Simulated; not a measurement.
# S8Pd4, PBE with spin-orbit coupling: a self-consistent calculation at fixed positions

Program: an electronic-structure code (development build), plane waves with its own PAW datasets. The cell is strained, with displaced atoms. It was generated, and needn't be a real material.

## Input

Lengths are in Å, energies in eV and positions fractional. Keys for the starting density, mixing and convergence are left out.

```yaml
crystal:
  lattice:
    - [5.232025, -0.031275, -0.11919]
    - [-0.031739, 5.396634, 0.15949]
    - [-0.164399, 0.216769, 7.282034]
  atoms:
    - { symbol: S, position: [0.142308, 0.113195, 0.407683] }
    - { symbol: S, position: [0.37854, 0.836622, 0.942628] }
    - { symbol: S, position: [0.627482, 0.399091, 0.589983] }
    - { symbol: S, position: [0.900296, 0.649888, 0.084197] }
    - { symbol: S, position: [0.920471, 0.906516, 0.536103] }
    - { symbol: S, position: [0.616394, 0.12197, 0.079863] }
    - { symbol: S, position: [0.382799, 0.598859, 0.416544] }
    - { symbol: S, position: [0.139461, 0.363738, 0.964655] }
    - { symbol: Pd, position: [0.978601, 0.031481, 0.99297] }
    - { symbol: Pd, position: [0.513479, 0.992019, 0.496937] }
    - { symbol: Pd, position: [0.50697, 0.495974, 0.015708] }
    - { symbol: Pd, position: [0.973835, 0.475771, 0.517695] }
kpoints:
  mp_grid: { grid: [4, 4, 3], shift: [0.0, 0.5, 0.0] }
magnetization:
  noncollinear: true
  spin_orbit: true
scf:
  occupations: { method: fermi_dirac }
hamiltonian:
  pseudopotentials: { kind: paw_fr }
  xc: pbe
basis:
  ecutwfc: 420
```

## Result

- Free energy: -35112.2643 eV per cell, -2926.0220 eV per atom (its zero depends on the PAW datasets)
- Energy extrapolated to zero smearing: -35112.2342 eV per cell
- Valence electrons: 120
- k-points at the start of the run: 24
- Spin: spinor wavefunctions, with every site's spin moment under 0.01 μB

Electrons near each atom are the smooth valence density's integral over a sphere (radii in Å: S 1.32, Pd 1.40). The spheres may overlap, only waves up to 11 Å⁻¹ are summed, and the values aren't ionic charges.

| Atom | Electrons |
|---|---|
| S 1 | 6.07 |
| S 2 | 5.81 |
| S 3 | 6.12 |
| S 4 | 5.63 |
| S 5 | 6.00 |
| S 6 | 5.85 |
| S 7 | 5.62 |
| S 8 | 6.18 |
| Pd 9 | 18.24 |
| Pd 10 | 17.83 |
| Pd 11 | 18.38 |
| Pd 12 | 17.95 |

Long-wave Fourier components of the smooth valence density, as its integral over the cell times exp(-iG·r), in electrons:

| h k l | d, Å | Re | Im |
|---|---|---|---|
| 0 0 1 | 7.267 | 0.61 | -2.97 |
| 0 1 0 | 5.389 | -0.29 | -4.52 |
| 1 0 0 | 5.228 | -0.03 | 4.50 |
| 0 1 1 | 4.456 | -0.25 | -2.03 |
| 1 0 -1 | 4.337 | 0.72 | -4.27 |
| 0 1 -1 | 4.212 | -1.42 | -0.30 |
| 1 0 1 | 4.156 | -1.51 | 1.08 |
| 1 -1 0 | 3.771 | 1.12 | 4.88 |
| 1 1 0 | 3.734 | 2.66 | -4.19 |
| 0 0 2 | 3.634 | 68.1 | -4.43 |
| 1 -1 -1 | 3.453 | 38.4 | 5.96 |
| 1 1 1 | 3.333 | 39.6 | 3.05 |
| 1 1 -1 | 3.309 | 36.3 | 3.36 |
| 1 -1 1 | 3.251 | 37.7 | 0.96 |

This state isn't known to be the ground state.
